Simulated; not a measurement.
# NBrSr2, PBE: a self-consistent calculation at fixed positions

Program: an electronic-structure code (development build), plane waves with its own PAW datasets. The cell is a known structure type with other elements put in, then strained and with its atoms displaced. It was generated, and needn't be a real material.

## Input

Lengths are in Å, energies in eV and positions fractional. Keys for the starting density, mixing and convergence are left out.

```yaml
crystal:
  lattice:
    - [1.945717, 3.37284, -0.010139]
    - [-1.946174, 3.373104, -0.002374]
    - [-0.013758, -2.26159, 6.907267]
  atoms:
    - { symbol: "N", position: [0.560331, 0.431795, 0.514012] }
    - { symbol: Br, position: [0.968906, 0.035363, 0.003857] }
    - { symbol: Sr, position: [0.236644, 0.191586, 0.693825] }
    - { symbol: Sr, position: [0.744057, 0.793607, 0.322839] }
kpoints:
  mp_grid: { grid: [5, 5, 3], shift: [0.5, 0.0, 0.5] }
magnetization:
  spin_polarized: false
scf:
  occupations: { method: fermi_dirac }
  lower_state_search: "off"
hamiltonian:
  pseudopotentials: { kind: paw }
  xc: pbe
basis:
  ecutwfc: 420
```

## Result

- Free energy: -10260.3863 eV per cell, -2565.0966 eV per atom (its zero depends on the PAW datasets)
- Energy extrapolated to zero smearing: -10260.3863 eV per cell
- Valence electrons: 32
- k-points at the start of the run: 38
- Spin: not polarised

Electrons near each atom are the smooth valence density's integral over a sphere (radii in Å: N 1.02, Br 1.40, Sr 1.40). The spheres may overlap, only waves up to 11 Å⁻¹ are summed, and the values aren't ionic charges.

| Atom | Electrons |
|---|---|
| N 1 | 4.73 |
| Br 2 | 6.19 |
| Sr 3 | 8.20 |
| Sr 4 | 8.20 |

Long-wave Fourier components of the smooth valence density, as the integral over the cell of the density times exp(-iG·r), in electrons:

| h k l | d, Å | Re | Im |
|---|---|---|---|
| 0 0 1 | 6.903 | -5.54 | 0.65 |
| 0 0 2 | 3.451 | 0.11 | -0.10 |
| 1 1 -1 | 3.331 | 0.19 | -0.45 |
| 0 1 0 | 3.328 | 3.06 | -2.28 |
| 1 0 0 | 3.324 | -0.05 | 2.18 |
| 1 0 -1 | 3.210 | -2.51 | -1.43 |
| 0 1 -1 | 3.204 | -3.51 | 0.22 |
| 1 1 0 | 3.204 | -2.42 | -0.93 |
| 1 1 -2 | 2.831 | 13.5 | 2.46 |
| 0 1 1 | 2.827 | 12.2 | 0.53 |
| 1 0 1 | 2.818 | 13.4 | -1.07 |
| 1 0 -2 | 2.621 | 4.55 | 2.02 |
| 0 1 -2 | 2.613 | 3.18 | -1.54 |
| 1 1 1 | 2.611 | 4.34 | 0.28 |

This state isn't known to be the ground state.
